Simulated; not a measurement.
# Ge2Ru2Se2, PBE: a self-consistent calculation at fixed positions

Program: an electronic-structure code (development build), plane waves with its own PAW datasets. The cell is a known structure type with other elements put in, at an estimated volume. It was generated, and needn't be a real material.

## Input

Lengths are in Å, energies in eV and positions fractional. Keys for the starting density, mixing and convergence are left out.

```yaml
crystal:
  lattice:
    - [4.623385, 0.0, 0.0]
    - [-2.311693, 4.003974, 0.0]
    - [0.0, 0.0, 5.813127]
  atoms:
    - { symbol: Ge, position: [0.3333, 0.6667, 0.75] }
    - { symbol: Ge, position: [0.6666, 0.3333, 0.25] }
    - { symbol: Ru, position: [0.3333, 0.6667, 0.25] }
    - { symbol: Ru, position: [0.6666, 0.3333, 0.75] }
    - { symbol: Se, position: [0.0, 0.0, 0.0] }
    - { symbol: Se, position: [0.0, 0.0, 0.5] }
kpoints:
  mp_grid: { grid: [5, 5, 3], shift: [0.0, 0.0, 0.0] }
magnetization:
  spin_polarized: false
scf:
  occupations: { method: fermi_dirac }
  lower_state_search: "off"
hamiltonian:
  pseudopotentials: { kind: paw }
  xc: pbe
basis:
  ecutwfc: 420
```

## Result

- Free energy: -31282.6643 eV per cell, -5213.7774 eV per atom (its zero depends on the PAW datasets)
- Energy extrapolated to zero smearing: -31282.5993 eV per cell
- Valence electrons: 92
- k-points at the start of the run: 18
- Spin: not polarised

Electrons near each atom are the smooth valence density's integral over a sphere (radii in Å: Ge 1.40, Ru 1.40, Se 1.40). The spheres may overlap, only waves up to 11 Å⁻¹ are summed, and the values aren't ionic charges.

| Atom | Electrons |
|---|---|
| Ge 1 | 12.80 |
| Ge 2 | 12.80 |
| Ru 3 | 14.94 |
| Ru 4 | 14.94 |
| Se 5 | 14.83 |
| Se 6 | 14.83 |

Long-wave Fourier components of the smooth valence density, as its integral over the cell times exp(-iG·r), in electrons:

| h k l | d, Å | Re | Im |
|---|---|---|---|
| 0 1 0 | 4.004 | 2.21 | 0.00 |
| 1 0 0 | 4.004 | 2.20 | -0.01 |
| 1 -1 0 | 4.004 | 2.20 | -0.01 |
| 0 1 1 | 3.297 | 0.60 | 0.00 |
| 0 1 -1 | 3.297 | -0.60 | 0.00 |
| 1 0 1 | 3.297 | -0.60 | 0.00 |
| 1 0 -1 | 3.297 | 0.60 | 0.00 |
| 1 -1 1 | 3.297 | 0.60 | 0.00 |
| 1 -1 -1 | 3.297 | -0.60 | 0.00 |
| 0 0 2 | 2.907 | -16.5 | 0.00 |
| 0 1 2 | 2.352 | 33.7 | 0.00 |
| 0 1 -2 | 2.352 | 33.7 | 0.00 |
| 1 0 2 | 2.352 | 33.7 | 0.00 |
| 1 0 -2 | 2.352 | 33.7 | 0.00 |

This state isn't known to be the ground state.
